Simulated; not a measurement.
# RuSc, PBE with spin-orbit coupling: a self-consistent calculation at fixed positions

Program: an electronic-structure code (development build), plane waves with its own PAW datasets. The cell is a known structure type with other elements put in, at an estimated volume. It was generated, and needn't be a real material.

## Input

Lengths are in Å, energies in eV and positions fractional. Keys for the starting density, mixing and convergence are left out.

```yaml
crystal:
  lattice:
    - [3.208293, 0.0, 0.0]
    - [0.0, 3.208293, 0.0]
    - [0.0, 0.0, 3.208293]
  atoms:
    - { symbol: Ru, position: [0.5, 0.5, 0.5] }
    - { symbol: Sc, position: [0.0, 0.0, 0.0] }
kpoints:
  mp_grid: { grid: [6, 6, 6], shift: [0.0, 0.0, 0.0] }
magnetization:
  noncollinear: true
  spin_orbit: true
scf:
  occupations: { method: fermi_dirac, width: 0.0194 }
hamiltonian:
  pseudopotentials: { kind: paw_fr }
  xc: pbe
basis:
  ecutwfc: 420
```

## Result

- Free energy: -8017.2269 eV per cell, -4008.6135 eV per atom (its zero depends on the PAW datasets)
- Energy extrapolated to zero smearing: -8017.2261 eV per cell
- Valence electrons: 27
- k-points at the start of the run: 20
- Spin: spinor wavefunctions, with every site's spin moment under 0.01 μB

Electrons near each atom are the smooth valence density's integral over a sphere (radii in Å: Ru 1.40, Sc 1.40). The spheres may overlap, only waves up to 11 Å⁻¹ are summed, and the values aren't ionic charges.

| Atom | Electrons |
|---|---|
| Ru 1 | 15.17 |
| Sc 2 | 9.85 |

Long-wave Fourier components of the smooth valence density, as its integral over the cell times exp(-iG·r), in electrons:

| h k l | d, Å | Re | Im |
|---|---|---|---|
| 0 0 1 | 3.208 | -3.57 | 0.00 |
| 0 1 0 | 3.208 | -3.57 | 0.00 |
| 1 0 0 | 3.208 | -3.57 | 0.00 |
| 0 1 1 | 2.269 | 11.8 | 0.00 |
| 0 1 -1 | 2.269 | 11.8 | 0.00 |
| 1 0 1 | 2.269 | 11.8 | 0.00 |
| 1 0 -1 | 2.269 | 11.8 | 0.00 |
| 1 1 0 | 2.269 | 11.8 | 0.00 |
| 1 -1 0 | 2.269 | 11.8 | 0.00 |
| 1 1 1 | 1.852 | -1.37 | 0.00 |
| 1 1 -1 | 1.852 | -1.37 | 0.00 |
| 1 -1 1 | 1.852 | -1.37 | 0.00 |
| 1 -1 -1 | 1.852 | -1.37 | 0.00 |
| 0 0 2 | 1.604 | 6.42 | 0.00 |

This state isn't known to be the ground state.
